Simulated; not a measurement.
# Ta2O5, r2SCAN: a self-consistent calculation at fixed positions

Program: an electronic-structure code (development build), plane waves with its own PAW datasets. The cell is strained, with displaced atoms. It was generated, and needn't be a real material.

## Input

Lengths are in Å, energies in eV and positions fractional. Keys for the starting density, mixing and convergence are left out.

```yaml
crystal:
  lattice:
    - [2.65976081, 2.39369799, 0.00375998]
    - [2.65887638, -2.39271453, 0.00240972]
    - [1.8543466, -0.00125371, -5.65460813]
  atoms:
    - { symbol: Ta, position: [0.2106516, 0.21858537, 0.73275385] }
    - { symbol: Ta, position: [0.77978239, 0.78353416, 0.2682423] }
    - { symbol: O, position: [0.35337558, 0.0233594, 0.06861916] }
    - { symbol: O, position: [0.98103528, 0.64706025, 0.93617072] }
    - { symbol: O, position: [0.76341865, 0.40675696, 0.67792433] }
    - { symbol: O, position: [0.59124069, 0.2310932, 0.32425725] }
    - { symbol: O, position: [0.19698712, 0.80442921, 0.49452482] }
kpoints:
  mp_grid: { grid: [5, 5, 3], shift: [0.5, 0.5, 0.0] }
magnetization:
  spin_polarized: false
scf:
  occupations: { method: methfessel_paxton, width: 0.0132 }
  lower_state_search: "off"
hamiltonian:
  pseudopotentials: { kind: paw }
  xc: r2scan
basis:
  ecutwfc: 500
```

## Result

- Free energy: -22734.1411 eV per cell, -3247.7344 eV per atom (its zero depends on the PAW datasets)
- Energy extrapolated to zero smearing: -22734.1411 eV per cell
- Valence electrons: 56
- k-points at the start of the run: 38
- Spin: not polarised

Electrons near each atom are the smooth valence density's integral over a sphere (radii in Å: Ta 1.40, O 0.95). The spheres may overlap, only waves up to 11 Å⁻¹ are summed, and the values aren't ionic charges.

| Atom | Electrons |
|---|---|
| Ta 1 | 11.66 |
| Ta 2 | 11.71 |
| O 3 | 5.75 |
| O 4 | 5.75 |
| O 5 | 5.97 |
| O 6 | 5.97 |
| O 7 | 5.79 |

Long-wave Fourier components of the smooth valence density, as its integral over the cell times exp(-iG·r), in electrons:

| h k l | d, Å | Re | Im |
|---|---|---|---|
| 0 0 1 | 5.657 | -2.46 | -0.31 |
| 1 0 0 | 3.477 | 2.98 | -0.34 |
| 0 1 0 | 3.475 | 3.02 | 0.24 |
| 1 0 1 | 3.291 | 11.1 | 5.62 |
| 0 1 1 | 3.291 | 11.3 | -5.69 |
| 0 0 2 | 2.828 | -6.67 | 0.27 |
| 1 0 -1 | 2.715 | -6.30 | -8.12 |
| 0 1 -1 | 2.713 | -6.95 | 8.03 |
| 1 1 1 | 2.632 | -1.48 | 0.31 |
| 1 1 0 | 2.528 | -7.27 | -0.08 |
| 0 1 2 | 2.467 | -1.87 | 7.77 |
| 1 0 2 | 2.466 | -1.30 | -7.60 |
| 1 -1 0 | 2.393 | -1.91 | -14.5 |
| 1 1 2 | 2.267 | -3.61 | 0.59 |

This state isn't known to be the ground state.
